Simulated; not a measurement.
# Li4Al4O8, r2SCAN: a self-consistent calculation at fixed positions

Program: an electronic-structure code (development build), plane waves with its own PAW datasets. The cell matches entry 4002659 of the Crystallography Open Database, at 0.966 times its volume per atom.

## Input

Lengths are in Å, energies in eV and positions fractional. Keys for the starting density, mixing and convergence are left out.

```yaml
crystal:
  lattice:
    - [5.09935924, 0.0, 0.0]
    - [0.0, 5.09935924, 0.0]
    - [0.0, 0.0, 6.1976957]
  atoms:
    - { symbol: Li, position: [0.8136, 0.8136, 0.0] }
    - { symbol: Li, position: [0.6864, 0.3136, 0.25] }
    - { symbol: Li, position: [0.1864, 0.1864, 0.5] }
    - { symbol: Li, position: [0.3136, 0.6864, 0.75] }
    - { symbol: Al, position: [0.1739, 0.1739, 0.0] }
    - { symbol: Al, position: [0.3261, 0.6739, 0.25] }
    - { symbol: Al, position: [0.8261, 0.8261, 0.5] }
    - { symbol: Al, position: [0.6739, 0.3261, 0.75] }
    - { symbol: O, position: [0.3369, 0.2903, 0.7726] }
    - { symbol: O, position: [0.2097, 0.8369, 0.0226] }
    - { symbol: O, position: [0.6631, 0.7097, 0.2726] }
    - { symbol: O, position: [0.7903, 0.1631, 0.5226] }
    - { symbol: O, position: [0.8369, 0.2097, 0.9774] }
    - { symbol: O, position: [0.7097, 0.6631, 0.7274] }
    - { symbol: O, position: [0.1631, 0.7903, 0.4774] }
    - { symbol: O, position: [0.2903, 0.3369, 0.2274] }
kpoints:
  mp_grid: { grid: [4, 4, 3], shift: [0.0, 0.0, 0.0] }
magnetization:
  spin_polarized: false
scf:
  occupations: { method: fermi_dirac }
  lower_state_search: "off"
hamiltonian:
  pseudopotentials: { kind: paw }
  xc: r2scan
basis:
  ecutwfc: 500
```

## Result

- Free energy: -7557.2287 eV per cell, -472.3268 eV per atom (its zero depends on the PAW datasets)
- Energy extrapolated to zero smearing: -7557.2287 eV per cell
- Valence electrons: 72
- k-points at the start of the run: 12
- Spin: not polarised

Electrons near each atom are the smooth valence density's integral over a sphere (radii in Å: Li 1.40, Al 1.40, O 0.95). The spheres may overlap, only waves up to 11 Å⁻¹ are summed, and the values aren't ionic charges.

| Atom | Electrons |
|---|---|
| Li 1 | 3.65 |
| Li 2 | 3.65 |
| Li 3 | 3.65 |
| Li 4 | 3.65 |
| Al 5 | 4.79 |
| Al 6 | 4.79 |
| Al 7 | 4.79 |
| Al 8 | 4.79 |
| O 9 | 5.92 |
| O 10 | 5.92 |
| O 11 | 5.92 |
| O 12 | 5.92 |
| O 13 | 5.92 |
| O 14 | 5.92 |
| O 15 | 5.92 |
| O 16 | 5.92 |

Long-wave Fourier components of the smooth valence density, as its integral over the cell times exp(-iG·r), in electrons:

| h k l | d, Å | Re | Im |
|---|---|---|---|
| 0 1 1 | 3.938 | 1.70 | -1.70 |
| 0 1 -1 | 3.938 | -1.70 | -1.70 |
| 1 0 1 | 3.938 | -1.70 | -1.70 |
| 1 0 -1 | 3.938 | 1.70 | -1.70 |
| 1 1 0 | 3.606 | 7.23 | 0.00 |
| 1 -1 0 | 3.606 | 7.23 | 0.00 |
| 1 1 1 | 3.117 | 0.00 | -1.57 |
| 1 1 -1 | 3.117 | 0.00 | -1.57 |
| 1 -1 1 | 3.117 | 1.57 | 0.00 |
| 1 -1 -1 | 3.117 | -1.57 | 0.00 |
| 0 1 2 | 2.648 | 15.8 | 0.00 |
| 0 1 -2 | 2.648 | 15.8 | 0.00 |
| 1 0 2 | 2.648 | 15.8 | 0.00 |
| 1 0 -2 | 2.648 | 15.8 | 0.00 |

This state isn't known to be the ground state.
